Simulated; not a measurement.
# BeAs2Co2O8, LDA +U: a self-consistent calculation at fixed positions

Program: an electronic-structure code (development build), plane waves with its own PAW datasets. The cell is a known structure type with other elements put in, at an estimated volume. It was generated, and needn't be a real material.

## Input

Lengths are in Å, energies in eV and positions fractional. Keys for the starting density, mixing and convergence are left out.

```yaml
crystal:
  lattice:
    - [4.70221907, 0.0, 0.0]
    - [-2.35111004, 4.07224523, 0.0]
    - [-2.35111004, 1.35741508, 7.48361367]
  atoms:
    - { symbol: Be, position: [0.0, 0.0, 0.0] }
    - { symbol: As, position: [0.427, 0.573, 0.281] }
    - { symbol: As, position: [0.573, 0.427, 0.719] }
    - { symbol: Co, position: [0.167, 0.833, 0.501] }
    - { symbol: Co, position: [0.833, 0.167, 0.499] }
    - { symbol: O, position: [0.355, 0.645, 0.065] }
    - { symbol: O, position: [0.645, 0.355, 0.935] }
    - { symbol: O, position: [0.441, 0.215, 0.339] }
    - { symbol: O, position: [0.785, 0.887, 0.339] }
    - { symbol: O, position: [0.113, 0.559, 0.339] }
    - { symbol: O, position: [0.559, 0.785, 0.661] }
    - { symbol: O, position: [0.215, 0.113, 0.661] }
    - { symbol: O, position: [0.887, 0.441, 0.661] }
kpoints:
  mp_grid: { grid: [5, 5, 3], shift: [0.5, 0.5, 0.0] }
magnetization:
  spin_polarized: false
scf:
  occupations: { method: gaussian, width: 0.0657 }
  lower_state_search: "off"
hamiltonian:
  pseudopotentials: { kind: paw }
  xc: lda
  hubbard:
    projectors: all-electron-ortho-atomic
    sites:
      - { species: Co, l: d, u_eff: 2.58 }
      - { species: O, l: p, u_eff: 5.51 }
basis:
  ecutwfc: 420
```

## Result

- Free energy: -24171.3881 eV per cell, -1859.3375 eV per atom (its zero depends on the PAW datasets)
- Energy extrapolated to zero smearing: -24171.3779 eV per cell
- Valence electrons: 114
- k-points at the start of the run: 38
- Spin: not polarised

Electrons near each atom are the smooth valence density's integral over a sphere (radii in Å: Be 1.31, As 1.40, Co 1.39, O 0.95). The spheres may overlap, only waves up to 11 Å⁻¹ are summed, and the values aren't ionic charges.

| Atom | Electrons |
|---|---|
| Be 1 | 0.59 |
| As 2 | 17.68 |
| As 3 | 17.68 |
| Co 4 | 17.43 |
| Co 5 | 17.43 |
| O 6 | 5.79 |
| O 7 | 5.79 |
| O 8 | 5.92 |
| O 9 | 5.92 |
| O 10 | 5.92 |
| O 11 | 5.92 |
| O 12 | 5.92 |
| O 13 | 5.92 |

Eigenvalues of the Hubbard occupation matrices (for one spin):

- Co 4 3d: 0.37 0.38 0.99 0.99 0.99
- Co 5 3d: 0.37 0.38 0.99 0.99 0.99
- O 6 2p: 0.77 0.89 0.90
- O 7 2p: 0.77 0.89 0.90
- O 8 2p: 0.77 0.89 0.91
- O 9 2p: 0.77 0.89 0.91
- O 10 2p: 0.77 0.89 0.91
- O 11 2p: 0.77 0.89 0.91
- O 12 2p: 0.77 0.89 0.91
- O 13 2p: 0.77 0.89 0.91

Long-wave Fourier components of the smooth valence density, as its integral over the cell times exp(-iG·r), in electrons:

| h k l | d, Å | Re | Im |
|---|---|---|---|
| 0 0 1 | 7.484 | -43.3 | 0.00 |
| 0 1 0 | 4.007 | -11.8 | 0.00 |
| 1 0 0 | 4.007 | -11.8 | 0.00 |
| 1 -1 -1 | 4.007 | -11.8 | 0.00 |
| 0 1 1 | 3.828 | -2.55 | 0.00 |
| 1 0 -1 | 3.828 | -2.55 | 0.00 |
| 1 -1 0 | 3.828 | -2.55 | 0.00 |
| 0 0 2 | 3.742 | 1.31 | 0.00 |
| 0 1 -1 | 3.296 | -26.9 | 0.00 |
| 1 -1 -2 | 3.296 | -26.9 | 0.00 |
| 1 0 1 | 3.296 | -26.9 | 0.00 |
| 0 1 2 | 3.017 | 26.7 | 0.00 |
| 1 0 -2 | 3.017 | 26.7 | 0.00 |
| 1 -1 1 | 3.017 | 26.7 | 0.00 |

This state isn't known to be the ground state.
